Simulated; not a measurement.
# BiO4HoBr, PBE: a self-consistent calculation at fixed positions

Program: an electronic-structure code (development build), plane waves with its own PAW datasets. The cell is a crystal's, with a point defect. It was generated, and needn't be a real material.

## Input

Lengths are in Å, energies in eV and positions fractional. Keys for the starting density, mixing and convergence are left out.

```yaml
crystal:
  lattice:
    - [3.880591, -0.008852, -0.143233]
    - [-0.008852, 4.068397, 0.044951]
    - [-0.338757, 0.106313, 8.908689]
  atoms:
    - { symbol: Bi, position: [0.514769, 0.502041, 0.277712] }
    - { symbol: O, position: [0.493662, 0.008613, 0.846493] }
    - { symbol: O, position: [0.971228, 0.516847, 0.84297] }
    - { symbol: O, position: [0.492459, 0.992467, 0.152015] }
    - { symbol: O, position: [0.010712, 0.500748, 0.146858] }
    - { symbol: Ho, position: [0.991936, 0.023042, 0.010848] }
    - { symbol: Br, position: [0.988577, 0.995434, 0.496081] }
kpoints:
  mp_grid: { grid: [5, 5, 2], shift: [0.0, 0.5, 0.0] }
magnetization:
  spin_polarized: false
scf:
  occupations: { method: fermi_dirac }
  lower_state_search: "off"
hamiltonian:
  pseudopotentials: { kind: paw }
  xc: pbe
basis:
  ecutwfc: 420
```

## Result

- Free energy: -28763.7105 eV per cell, -4109.1015 eV per atom (its zero depends on the PAW datasets)
- Energy extrapolated to zero smearing: -28763.3856 eV per cell
- Valence electrons: 67
- k-points at the start of the run: 26
- Spin: not polarised

Electrons near each atom are the smooth valence density's integral over a sphere (radii in Å: Bi 1.40, O 0.95, Ho 1.40, Br 1.40). The spheres may overlap, only waves up to 11 Å⁻¹ are summed, and the values aren't ionic charges.

| Atom | Electrons |
|---|---|
| Bi 1 | 12.63 |
| O 2 | 5.27 |
| O 3 | 5.24 |
| O 4 | 5.64 |
| O 5 | 5.65 |
| Ho 6 | 18.89 |
| Br 7 | 5.92 |

Long-wave Fourier components of the smooth valence density, as its integral over the cell times exp(-iG·r), in electrons:

| h k l | d, Å | Re | Im |
|---|---|---|---|
| 0 0 1 | 8.888 | 24.2 | -14.5 |
| 0 0 2 | 4.444 | 3.89 | 1.19 |
| 0 1 0 | 4.068 | 10.1 | -1.52 |
| 1 0 0 | 3.872 | 9.92 | 2.13 |
| 0 1 1 | 3.731 | 12.8 | 5.91 |
| 0 1 -1 | 3.667 | 12.8 | -9.87 |
| 1 0 -1 | 3.651 | 13.0 | -7.65 |
| 1 0 1 | 3.457 | 12.5 | 7.99 |
| 0 1 2 | 3.035 | 23.3 | -6.33 |
| 1 0 -2 | 3.034 | 25.1 | 4.76 |
| 0 1 -2 | 2.967 | 23.4 | 2.04 |
| 0 0 3 | 2.963 | -2.53 | 2.67 |
| 1 0 2 | 2.817 | 21.1 | -4.24 |
| 1 -1 0 | 2.809 | 5.60 | 0.75 |

This state isn't known to be the ground state.
